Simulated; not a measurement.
# W7Mo, PBE: a self-consistent calculation at fixed positions

Program: an electronic-structure code (development build), plane waves with its own PAW datasets. The cell is a crystal's, with a point defect. It was generated, and needn't be a real material.

## Input

Lengths are in Å, energies in eV and positions fractional. Keys for the starting density, mixing and convergence are left out.

```yaml
crystal:
  lattice:
    - [-1.699805, 1.531688, 4.797724]
    - [3.137882, -3.244312, 3.171552]
    - [4.84428, 1.628749, -1.71664]
  atoms:
    - { symbol: W, position: [0.00094, 0.010901, 0.001849] }
    - { symbol: Mo, position: [0.991717, 0.539934, 0.003241] }
    - { symbol: W, position: [0.509533, 0.50451, 0.479129] }
    - { symbol: W, position: [0.496176, 0.260065, 0.974895] }
    - { symbol: W, position: [0.484109, 0.959426, 0.517068] }
    - { symbol: W, position: [0.518286, 0.740778, 0.001617] }
    - { symbol: W, position: [0.014038, 0.777915, 0.51419] }
    - { symbol: W, position: [0.971065, 0.306215, 0.496021] }
kpoints:
  mp_grid: { grid: [4, 4, 4], shift: [0.0, 0.5, 0.5] }
magnetization:
  spin_polarized: false
scf:
  occupations: { method: fermi_dirac }
  lower_state_search: "off"
hamiltonian:
  pseudopotentials: { kind: paw }
  xc: pbe
basis:
  ecutwfc: 420
```

## Result

- Free energy: -77647.5946 eV per cell, -9705.9493 eV per atom (its zero depends on the PAW datasets)
- Energy extrapolated to zero smearing: -77647.5129 eV per cell
- Valence electrons: 112
- k-points at the start of the run: 32
- Spin: not polarised

Electrons near each atom are the smooth valence density's integral over a sphere (radii in Å: W 1.40, Mo 1.40). The spheres may overlap, only waves up to 11 Å⁻¹ are summed, and the values aren't ionic charges.

| Atom | Electrons |
|---|---|
| W 1 | 12.58 |
| Mo 2 | 12.94 |
| W 3 | 12.77 |
| W 4 | 12.52 |
| W 5 | 12.68 |
| W 6 | 12.77 |
| W 7 | 12.61 |
| W 8 | 12.71 |

Long-wave Fourier components of the smooth valence density, as its integral over the cell times exp(-iG·r), in electrons:

| h k l | d, Å | Re | Im |
|---|---|---|---|
| 0 1 0 | 5.237 | -3.50 | 5.74 |
| 1 0 -1 | 4.616 | 0.07 | 1.86 |
| 0 0 1 | 4.532 | 0.28 | 1.62 |
| 1 0 0 | 4.456 | 0.15 | 1.98 |
| 0 1 1 | 4.003 | 1.15 | 1.30 |
| 1 1 0 | 3.987 | 1.15 | -3.15 |
| 1 1 -1 | 3.488 | 0.55 | 6.64 |
| 1 -1 -1 | 3.438 | 3.68 | -0.35 |
| 0 1 -1 | 3.045 | 0.21 | -2.80 |
| 1 -1 0 | 3.005 | -1.20 | -2.01 |
| 1 0 -2 | 2.664 | 1.25 | 4.76 |
| 1 1 1 | 2.663 | -2.90 | 2.56 |
| 0 2 0 | 2.619 | 0.69 | 4.88 |
| 2 0 -1 | 2.618 | 1.04 | -3.06 |

This state isn't known to be the ground state.
